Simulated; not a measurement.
# SnLiPd2, PBE: a self-consistent calculation at fixed positions

Program: an electronic-structure code (development build), plane waves with its own PAW datasets. The cell is strained, with displaced atoms. It was generated, and needn't be a real material.

## Input

Lengths are in Å, energies in eV and positions fractional. Keys for the starting density, mixing and convergence are left out.

```yaml
crystal:
  lattice:
    - [-0.012736, 3.133295, 3.135868]
    - [3.132093, -0.000933, 3.124066]
    - [3.122132, 3.111531, 0.009028]
  atoms:
    - { symbol: Sn, position: [0.056473, 0.954229, 0.008017] }
    - { symbol: Li, position: [0.456545, 0.52771, 0.496846] }
    - { symbol: Pd, position: [0.221479, 0.247432, 0.350884] }
    - { symbol: Pd, position: [0.724165, 0.73774, 0.772127] }
kpoints:
  mp_grid: { grid: [5, 5, 5], shift: [0.5, 0.5, 0.5] }
magnetization:
  spin_polarized: false
scf:
  occupations: { method: fermi_dirac }
  lower_state_search: "off"
hamiltonian:
  pseudopotentials: { kind: paw }
  xc: pbe
basis:
  ecutwfc: 420
```

## Result

- Free energy: -20176.1218 eV per cell, -5044.0304 eV per atom (its zero depends on the PAW datasets)
- Energy extrapolated to zero smearing: -20176.0972 eV per cell
- Valence electrons: 53
- k-points at the start of the run: 63
- Spin: not polarised

Electrons near each atom are the smooth valence density's integral over a sphere (radii in Å: Sn 1.40, Li 1.40, Pd 1.40). The spheres may overlap, only waves up to 11 Å⁻¹ are summed, and the values aren't ionic charges.

| Atom | Electrons |
|---|---|
| Sn 1 | 12.63 |
| Li 2 | 3.15 |
| Pd 3 | 17.50 |
| Pd 4 | 17.44 |

Long-wave Fourier components of the smooth valence density, as its integral over the cell times exp(-iG·r), in electrons:

| h k l | d, Å | Re | Im |
|---|---|---|---|
| 1 0 0 | 3.629 | 7.01 | -3.80 |
| 0 1 0 | 3.611 | 6.13 | 2.98 |
| 1 1 1 | 3.609 | 14.2 | -2.55 |
| 0 0 1 | 3.595 | 1.22 | 1.94 |
| 0 1 1 | 3.133 | -11.7 | 9.49 |
| 1 1 0 | 3.125 | -13.2 | -5.60 |
| 1 0 1 | 3.123 | -13.3 | 2.25 |
| 1 -1 0 | 2.220 | 23.1 | -0.76 |
| 2 1 1 | 2.216 | 23.2 | -2.08 |
| 1 0 -1 | 2.214 | 21.1 | 7.36 |
| 1 2 1 | 2.212 | 23.5 | -1.07 |
| 1 1 2 | 2.204 | 19.8 | -8.53 |
| 0 1 -1 | 2.202 | 22.1 | 8.59 |
| 1 -1 -1 | 1.894 | -0.70 | -5.21 |

This state isn't known to be the ground state.
